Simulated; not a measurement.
# CuNi4N4H6, r2SCAN: a self-consistent calculation at fixed positions

Program: an electronic-structure code (development build), plane waves with its own PAW datasets. The cell is a known structure type with other elements put in, at an estimated volume. It was generated, and needn't be a real material.

## Input

Lengths are in Å, energies in eV and positions fractional. Keys for the starting density, mixing and convergence are left out.

```yaml
crystal:
  lattice:
    - [4.556116, 0.0, 0.0]
    - [1.04505, 5.682873, 0.0]
    - [1.488018, 0.983247, 6.005679]
  atoms:
    - { symbol: Cu, position: [0.0, 0.0, 0.0] }
    - { symbol: Ni, position: [0.3574, 0.2444, 0.112] }
    - { symbol: Ni, position: [0.6426, 0.7556, 0.888] }
    - { symbol: Ni, position: [0.3793, 0.7388, 0.6422] }
    - { symbol: Ni, position: [0.6207, 0.2612, 0.3578] }
    - { symbol: "N", position: [0.392, 0.8104, 0.8191] }
    - { symbol: "N", position: [0.608, 0.1896, 0.1809] }
    - { symbol: "N", position: [0.9878, 0.261, 0.7281] }
    - { symbol: "N", position: [0.0122, 0.739, 0.2719] }
    - { symbol: H, position: [0.125, 0.791, 0.375] }
    - { symbol: H, position: [0.875, 0.209, 0.625] }
    - { symbol: H, position: [0.123093, 0.574807, 0.225294] }
    - { symbol: H, position: [0.876907, 0.425193, 0.774706] }
    - { symbol: H, position: [0.211943, 0.289159, 0.647707] }
    - { symbol: H, position: [0.788057, 0.710841, 0.352293] }
kpoints:
  mp_grid: { grid: [4, 3, 3], shift: [0.0, 0.0, 0.0] }
magnetization:
  spin_polarized: false
scf:
  occupations: { method: methfessel_paxton, width: 0.1103 }
  lower_state_search: "off"
hamiltonian:
  pseudopotentials: { kind: paw }
  xc: r2scan
basis:
  ecutwfc: 500
```

## Result

- Free energy: -31621.6221 eV per cell, -2108.1081 eV per atom (its zero depends on the PAW datasets)
- Energy extrapolated to zero smearing: -31621.6212 eV per cell
- Valence electrons: 117
- k-points at the start of the run: 19
- Spin: not polarised

Electrons near each atom are the smooth valence density's integral over a sphere (radii in Å: Cu 1.40, Ni 1.38, N 1.02, H 0.66). The spheres may overlap, only waves up to 11 Å⁻¹ are summed, and the values aren't ionic charges.

| Atom | Electrons |
|---|---|
| Cu 1 | 18.80 |
| Ni 2 | 19.51 |
| Ni 3 | 19.51 |
| Ni 4 | 19.49 |
| Ni 5 | 19.49 |
| N 6 | 8.65 |
| N 7 | 8.65 |
| N 8 | 5.42 |
| N 9 | 5.42 |
| H 10 | 0.94 |
| H 11 | 0.94 |
| H 12 | 0.91 |
| H 13 | 0.91 |
| H 14 | 0.90 |
| H 15 | 0.90 |

Long-wave Fourier components of the smooth valence density, as its integral over the cell times exp(-iG·r), in electrons:

| h k l | d, Å | Re | Im |
|---|---|---|---|
| 0 0 1 | 6.006 | 22.7 | 0.00 |
| 0 1 0 | 5.608 | 17.5 | 0.00 |
| 0 1 1 | 4.476 | -20.5 | 0.00 |
| 1 0 0 | 4.382 | -21.2 | 0.00 |
| 1 0 1 | 3.956 | 15.1 | 0.00 |
| 0 1 -1 | 3.804 | 57.8 | 0.00 |
| 1 1 0 | 3.716 | 15.5 | 0.00 |
| 1 1 1 | 3.660 | 28.2 | 0.00 |
| 1 -1 0 | 3.239 | 10.7 | 0.00 |
| 1 0 -1 | 3.232 | 6.50 | 0.00 |
| 0 0 2 | 3.003 | 0.39 | 0.00 |
| 1 -1 1 | 2.927 | -0.14 | 0.00 |
| 0 1 2 | 2.845 | 6.37 | 0.00 |
| 1 1 -1 | 2.821 | -50.5 | 0.00 |

This state isn't known to be the ground state.
